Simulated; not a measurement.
# Sb4Mg4Ba2, PBE: a self-consistent calculation at fixed positions

Program: an electronic-structure code (development build), plane waves with its own PAW datasets. The cell is a known structure type with other elements put in, then strained and with its atoms displaced. It was generated, and needn't be a real material.

## Input

Lengths are in Å, energies in eV and positions fractional. Keys for the starting density, mixing and convergence are left out.

```yaml
crystal:
  lattice:
    - [4.845407, -0.058627, 0.048072]
    - [-0.058627, 4.63603, -0.006029]
    - [0.116431, -0.014603, 11.681628]
  atoms:
    - { symbol: Sb, position: [0.966943, 0.473113, 0.866507] }
    - { symbol: Sb, position: [0.49213, 0.974957, 0.142219] }
    - { symbol: Mg, position: [0.009588, 0.012856, 0.989617] }
    - { symbol: Mg, position: [0.503377, 0.495466, 0.980157] }
    - { symbol: Mg, position: [0.980119, 0.458432, 0.643109] }
    - { symbol: Mg, position: [0.537254, 0.993303, 0.36181] }
    - { symbol: Ba, position: [0.007225, 0.513454, 0.250901] }
    - { symbol: Ba, position: [0.562634, 0.98947, 0.732642] }
    - { symbol: Sb, position: [0.003864, 0.038479, 0.484432] }
    - { symbol: Sb, position: [0.495069, 0.47722, 0.501496] }
kpoints:
  mp_grid: { grid: [4, 4, 2], shift: [0.5, 0.0, 0.0] }
magnetization:
  spin_polarized: false
scf:
  occupations: { method: fermi_dirac }
  lower_state_search: "off"
hamiltonian:
  pseudopotentials: { kind: paw }
  xc: pbe
basis:
  ecutwfc: 420
```

## Result

- Free energy: -45535.7087 eV per cell, -4553.5709 eV per atom (its zero depends on the PAW datasets)
- Energy extrapolated to zero smearing: -45535.6048 eV per cell
- Valence electrons: 120
- k-points at the start of the run: 16
- Spin: not polarised

Electrons near each atom are the smooth valence density's integral over a sphere (radii in Å: Sb 1.40, Mg 1.40, Ba 1.40). The spheres may overlap, only waves up to 11 Å⁻¹ are summed, and the values aren't ionic charges.

| Atom | Electrons |
|---|---|
| Sb 1 | 13.40 |
| Sb 2 | 13.27 |
| Mg 3 | 8.99 |
| Mg 4 | 8.99 |
| Mg 5 | 9.15 |
| Mg 6 | 9.21 |
| Ba 7 | 7.41 |
| Ba 8 | 7.45 |
| Sb 9 | 13.23 |
| Sb 10 | 13.20 |

Long-wave Fourier components of the smooth valence density, as its integral over the cell times exp(-iG·r), in electrons:

| h k l | d, Å | Re | Im |
|---|---|---|---|
| 0 0 1 | 11.680 | -4.18 | 0.18 |
| 0 0 2 | 5.840 | 20.9 | 4.42 |
| 1 0 0 | 4.844 | 0.35 | 6.10 |
| 0 1 0 | 4.635 | 0.10 | -6.41 |
| 1 0 1 | 4.506 | -3.11 | 16.5 |
| 1 0 -1 | 4.443 | 5.15 | -17.6 |
| 0 1 -1 | 4.311 | -5.78 | 24.2 |
| 0 1 1 | 4.305 | 3.56 | -15.6 |
| 0 0 3 | 3.893 | -8.74 | 2.77 |
| 1 0 2 | 3.765 | -2.88 | 4.83 |
| 1 0 -2 | 3.692 | 3.20 | -10.8 |
| 0 1 -2 | 3.634 | -2.53 | -0.10 |
| 0 1 2 | 3.627 | 0.89 | -10.2 |
| 1 -1 0 | 3.391 | -7.93 | 6.26 |

This state isn't known to be the ground state.
